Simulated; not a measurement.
# Hg2Ag6Se6, PBE: a self-consistent calculation at fixed positions

Program: an electronic-structure code (development build), plane waves with its own PAW datasets. The cell is a known structure type with other elements put in, then strained and with its atoms displaced. It was generated, and needn't be a real material.

## Input

Lengths are in Å, energies in eV and positions fractional. Keys for the starting density, mixing and convergence are left out.

```yaml
crystal:
  lattice:
    - [5.698375, 3.346405, 3.011209]
    - [-5.669016, 3.313929, 2.990681]
    - [-0.013445, -6.604953, 2.939075]
  atoms:
    - { symbol: Hg, position: [0.016237, 0.009425, 0.007596] }
    - { symbol: Hg, position: [0.497166, 0.502535, 0.499816] }
    - { symbol: Ag, position: [0.472748, 0.267003, 0.911447] }
    - { symbol: Ag, position: [0.92937, 0.483539, 0.286705] }
    - { symbol: Ag, position: [0.288026, 0.915178, 0.473109] }
    - { symbol: Ag, position: [0.421317, 0.788432, 0.978721] }
    - { symbol: Ag, position: [0.778859, 0.983274, 0.423277] }
    - { symbol: Ag, position: [0.982111, 0.43068, 0.787366] }
    - { symbol: Se, position: [0.573218, 0.242421, 0.267251] }
    - { symbol: Se, position: [0.267463, 0.578185, 0.243164] }
    - { symbol: Se, position: [0.242368, 0.273509, 0.583685] }
    - { symbol: Se, position: [0.75799, 0.744589, 0.083893] }
    - { symbol: Se, position: [0.742435, 0.084696, 0.774989] }
    - { symbol: Se, position: [0.066752, 0.772728, 0.747218] }
kpoints:
  mp_grid: { grid: [3, 3, 3], shift: [0.0, 0.5, 0.5] }
magnetization:
  spin_polarized: false
scf:
  occupations: { method: fermi_dirac }
  lower_state_search: "off"
hamiltonian:
  pseudopotentials: { kind: paw }
  xc: pbe
basis:
  ecutwfc: 420
```

## Result

- Free energy: -105982.5496 eV per cell, -7570.1821 eV per atom (its zero depends on the PAW datasets)
- Energy extrapolated to zero smearing: -105982.4046 eV per cell
- Valence electrons: 250
- k-points at the start of the run: 14
- Spin: not polarised

Electrons near each atom are the smooth valence density's integral over a sphere (radii in Å: Hg 1.40, Ag 1.40, Se 1.40). The spheres may overlap, only waves up to 11 Å⁻¹ are summed, and the values aren't ionic charges.

| Atom | Electrons |
|---|---|
| Hg 1 | 18.69 |
| Hg 2 | 18.73 |
| Ag 3 | 18.00 |
| Ag 4 | 17.95 |
| Ag 5 | 17.97 |
| Ag 6 | 17.98 |
| Ag 7 | 17.97 |
| Ag 8 | 17.97 |
| Se 9 | 15.03 |
| Se 10 | 15.11 |
| Se 11 | 15.03 |
| Se 12 | 15.01 |
| Se 13 | 15.01 |
| Se 14 | 15.11 |

Long-wave Fourier components of the smooth valence density, as its integral over the cell times exp(-iG·r), in electrons:

| h k l | d, Å | Re | Im |
|---|---|---|---|
| 1 0 0 | 6.663 | -1.13 | -3.10 |
| 0 1 0 | 6.628 | 1.31 | -0.15 |
| 0 0 1 | 6.605 | 0.58 | -0.48 |
| 1 0 -1 | 5.737 | -2.37 | -1.67 |
| 0 1 -1 | 5.708 | -3.05 | -0.86 |
| 1 -1 0 | 5.684 | -6.58 | 0.50 |
| 1 1 -1 | 4.365 | -0.25 | -1.94 |
| 1 -1 -1 | 4.311 | -2.62 | -2.04 |
| 1 -1 1 | 4.306 | 1.77 | -1.58 |
| 1 1 0 | 4.096 | 12.5 | 28.9 |
| 1 0 1 | 4.065 | 16.6 | 26.9 |
| 0 1 1 | 4.059 | 21.6 | 26.6 |
| 2 0 -1 | 3.473 | 28.9 | -17.7 |
| 0 2 -1 | 3.451 | -28.2 | 10.9 |

This state isn't known to be the ground state.
